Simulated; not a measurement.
# Pt3NIn, BLYP: a self-consistent calculation at fixed positions

Program: an electronic-structure code (development build), plane waves with its own PAW datasets. The cell is a known structure type with other elements put in, at an estimated volume. It was generated, and needn't be a real material.

## Input

Lengths are in Å, energies in eV and positions fractional. Keys for the starting density, mixing and convergence are left out.

```yaml
crystal:
  lattice:
    - [4.316264, 0.0, 0.0]
    - [0.0, 4.316264, 0.0]
    - [0.0, 0.0, 4.316264]
  atoms:
    - { symbol: Pt, position: [0.5, 0.5, 0.0] }
    - { symbol: Pt, position: [0.0, 0.5, 0.5] }
    - { symbol: Pt, position: [0.5, 0.0, 0.5] }
    - { symbol: "N", position: [0.5, 0.5, 0.5] }
    - { symbol: In, position: [0.0, 0.0, 0.0] }
kpoints:
  mp_grid: { grid: [4, 4, 4], shift: [0.0, 0.0, 0.0] }
magnetization:
  spin_polarized: false
scf:
  occupations: { method: fermi_dirac, width: 0.1326 }
  lower_state_search: "off"
hamiltonian:
  pseudopotentials: { kind: paw }
  xc: blyp
basis:
  ecutwfc: 420
```

## Result

- Free energy: -43644.4160 eV per cell, -8728.8832 eV per atom (its zero depends on the PAW datasets)
- Energy extrapolated to zero smearing: -43644.3202 eV per cell
- Valence electrons: 72
- k-points at the start of the run: 10
- Spin: not polarised

Electrons near each atom are the smooth valence density's integral over a sphere (radii in Å: Pt 1.40, N 1.02, In 1.40). The spheres may overlap, only waves up to 11 Å⁻¹ are summed, and the values aren't ionic charges.

| Atom | Electrons |
|---|---|
| Pt 1 | 16.98 |
| Pt 2 | 16.98 |
| Pt 3 | 16.98 |
| N 4 | 4.94 |
| In 5 | 11.38 |

Long-wave Fourier components of the smooth valence density, as its integral over the cell times exp(-iG·r), in electrons:

| h k l | d, Å | Re | Im |
|---|---|---|---|
| 0 0 1 | 4.316 | -8.28 | 0.00 |
| 0 1 0 | 4.316 | -8.28 | 0.00 |
| 1 0 0 | 4.316 | -8.28 | 0.00 |
| 0 1 1 | 3.052 | -0.16 | 0.00 |
| 0 1 -1 | 3.052 | -0.16 | 0.00 |
| 1 0 1 | 3.052 | -0.16 | 0.00 |
| 1 0 -1 | 3.052 | -0.16 | 0.00 |
| 1 1 0 | 3.052 | -0.16 | 0.00 |
| 1 -1 0 | 3.052 | -0.16 | 0.00 |
| 1 1 1 | 2.492 | 30.2 | 0.00 |
| 1 1 -1 | 2.492 | 30.2 | 0.00 |
| 1 -1 1 | 2.492 | 30.2 | 0.00 |
| 1 -1 -1 | 2.492 | 30.2 | 0.00 |
| 0 0 2 | 2.158 | 29.4 | 0.00 |

This state isn't known to be the ground state.
